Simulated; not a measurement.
# Ti2Gd2Si2, PBE: a self-consistent calculation at fixed positions

Program: an electronic-structure code (development build), plane waves with its own PAW datasets. The cell is disordered. It was generated, and needn't be a real material.

## Input

Lengths are in Å, energies in eV and positions fractional. Keys for the starting density, mixing and convergence are left out.

```yaml
crystal:
  lattice:
    - [4.404225, -0.956114, 0.882793]
    - [-0.74186, 5.596923, -0.69311]
    - [-1.299877, -0.110269, 5.749374]
  atoms:
    - { symbol: Ti, position: [0.378634, 0.827092, 0.77533] }
    - { symbol: Ti, position: [0.806103, 0.467305, 0.93806] }
    - { symbol: Gd, position: [0.212259, 0.264304, 0.61519] }
    - { symbol: Gd, position: [0.975825, 0.031207, 0.09504] }
    - { symbol: Si, position: [0.74952, 0.366155, 0.36077] }
    - { symbol: Si, position: [0.767554, 0.773107, 0.47746] }
kpoints:
  mp_grid: { grid: [4, 4, 3], shift: [0.5, 0.5, 0.0] }
magnetization:
  spin_polarized: false
scf:
  occupations: { method: fermi_dirac }
  lower_state_search: "off"
hamiltonian:
  pseudopotentials: { kind: paw }
  xc: pbe
basis:
  ecutwfc: 420
```

## Result

- Free energy: -24919.6362 eV per cell, -4153.2727 eV per atom (its zero depends on the PAW datasets)
- Energy extrapolated to zero smearing: -24918.8390 eV per cell
- Valence electrons: 68
- k-points at the start of the run: 24
- Spin: not polarised

Electrons near each atom are the smooth valence density's integral over a sphere (radii in Å: Ti 1.40, Gd 1.40, Si 1.40). The spheres may overlap, only waves up to 11 Å⁻¹ are summed, and the values aren't ionic charges.

| Atom | Electrons |
|---|---|
| Ti 1 | 10.71 |
| Ti 2 | 10.69 |
| Gd 3 | 16.06 |
| Gd 4 | 16.00 |
| Si 5 | 3.40 |
| Si 6 | 3.32 |

Long-wave Fourier components of the smooth valence density, as its integral over the cell times exp(-iG·r), in electrons:

| h k l | d, Å | Re | Im |
|---|---|---|---|
| 0 0 1 | 5.849 | 7.56 | 12.9 |
| 0 1 0 | 5.280 | 6.54 | -10.1 |
| 1 0 0 | 4.288 | 13.2 | -4.39 |
| 0 1 -1 | 4.185 | 5.47 | 12.5 |
| 1 -1 0 | 4.129 | 12.0 | 2.75 |
| 0 1 1 | 3.699 | 3.55 | 0.04 |
| 1 0 -1 | 3.567 | -3.70 | 23.4 |
| 1 -1 1 | 3.432 | -6.10 | -12.0 |
| 1 0 1 | 3.359 | 21.1 | 4.19 |
| 1 -1 -1 | 3.317 | -4.12 | 2.34 |
| 0 0 2 | 2.925 | 4.07 | -11.2 |
| 1 1 0 | 2.865 | 1.03 | -15.8 |
| 1 -2 0 | 2.725 | 8.87 | 24.2 |
| 0 1 -2 | 2.704 | 7.78 | 4.18 |

This state isn't known to be the ground state.
